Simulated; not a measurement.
# Pr2O2Br2, revPBE: a self-consistent calculation at fixed positions

Program: an electronic-structure code (development build), plane waves with its own PAW datasets. The cell is a known structure type with other elements put in, then strained and with its atoms displaced. It was generated, and needn't be a real material.

## Input

Lengths are in Å, energies in eV and positions fractional. Keys for the starting density, mixing and convergence are left out.

```yaml
crystal:
  lattice:
    - [4.178437, -0.0144, -0.098517]
    - [-0.0144, 4.270959, -0.051907]
    - [-0.165614, -0.087259, 6.764309]
  atoms:
    - { symbol: Pr, position: [0.990209, 0.517822, 0.17169], spin: 2, spin_axis: [0.4336, -0.01333, 0.90101] }
    - { symbol: Pr, position: [0.421705, 0.064531, 0.811224], spin: 2, spin_axis: [0.46022, 0.0098, -0.88775] }
    - { symbol: O, position: [0.988062, 0.020152, 0.978837] }
    - { symbol: O, position: [0.549484, 0.464076, 0.011037] }
    - { symbol: Br, position: [0.97874, 0.545674, 0.657958] }
    - { symbol: Br, position: [0.514842, 0.070601, 0.334465] }
kpoints:
  mp_grid: { grid: [4, 4, 3], shift: [0.5, 0.5, 0.5] }
magnetization:
  noncollinear: true
  spin_orbit: false
scf:
  occupations: { method: fermi_dirac }
hamiltonian:
  pseudopotentials: { kind: paw }
  xc: revpbe
basis:
  ecutwfc: 420
```

## Result

- Free energy: -20606.5850 eV per cell, -3434.4308 eV per atom (its zero depends on the PAW datasets)
- Energy extrapolated to zero smearing: -20606.4270 eV per cell
- Valence electrons: 52
- k-points at the start of the run: 24
- Spin: spinor wavefunctions
- Total spin moment of the cell: about (4.0, 0.0, 0.4) μB

Electrons near each atom are the smooth valence density's integral over a sphere (radii in Å: Pr 1.40, O 0.95, Br 1.40). The spheres may overlap, only waves up to 11 Å⁻¹ are summed, and the values aren't ionic charges. The spin moments are the program's own, under a smooth weight round each atom that overlaps its neighbours', so an atom can show some of a neighbour's spin and they needn't add up to the total.

| Atom | Electrons | Spin moment (x, y, z), μB |
|---|---|---|
| Pr 1 | 10.51 | 1.86, -0.01, 0.19 |
| Pr 2 | 10.54 | 1.83, -0.01, 0.20 |
| O 3 | 5.67 | 0.00, 0.00, 0.00 |
| O 4 | 5.73 | 0.03, 0.00, 0.00 |
| Br 5 | 6.19 | -0.01, 0.00, 0.00 |
| Br 6 | 6.19 | -0.01, 0.00, 0.00 |

Long-wave Fourier components of the smooth valence density, as its integral over the cell times exp(-iG·r), in electrons:

| h k l | d, Å | Re | Im |
|---|---|---|---|
| 0 0 1 | 6.757 | 14.3 | 0.70 |
| 0 1 0 | 4.270 | -0.75 | -4.90 |
| 1 0 0 | 4.175 | 1.17 | -0.30 |
| 0 1 -1 | 3.651 | -1.50 | -9.38 |
| 1 0 -1 | 3.631 | -2.37 | 4.88 |
| 0 1 1 | 3.569 | 0.39 | 4.87 |
| 1 0 1 | 3.477 | 4.32 | -3.87 |
| 0 0 2 | 3.378 | -1.89 | -0.43 |
| 1 -1 0 | 2.997 | -6.06 | -8.98 |
| 1 1 0 | 2.974 | -7.38 | 1.06 |
| 1 1 -1 | 2.775 | 5.35 | -1.35 |
| 1 -1 -1 | 2.757 | 4.08 | -4.14 |
| 1 -1 1 | 2.722 | 9.38 | -0.42 |
| 1 0 -2 | 2.690 | -1.33 | 12.2 |

This state isn't known to be the ground state. An open f shell has many self-consistent states, and a run often ends in a higher one.
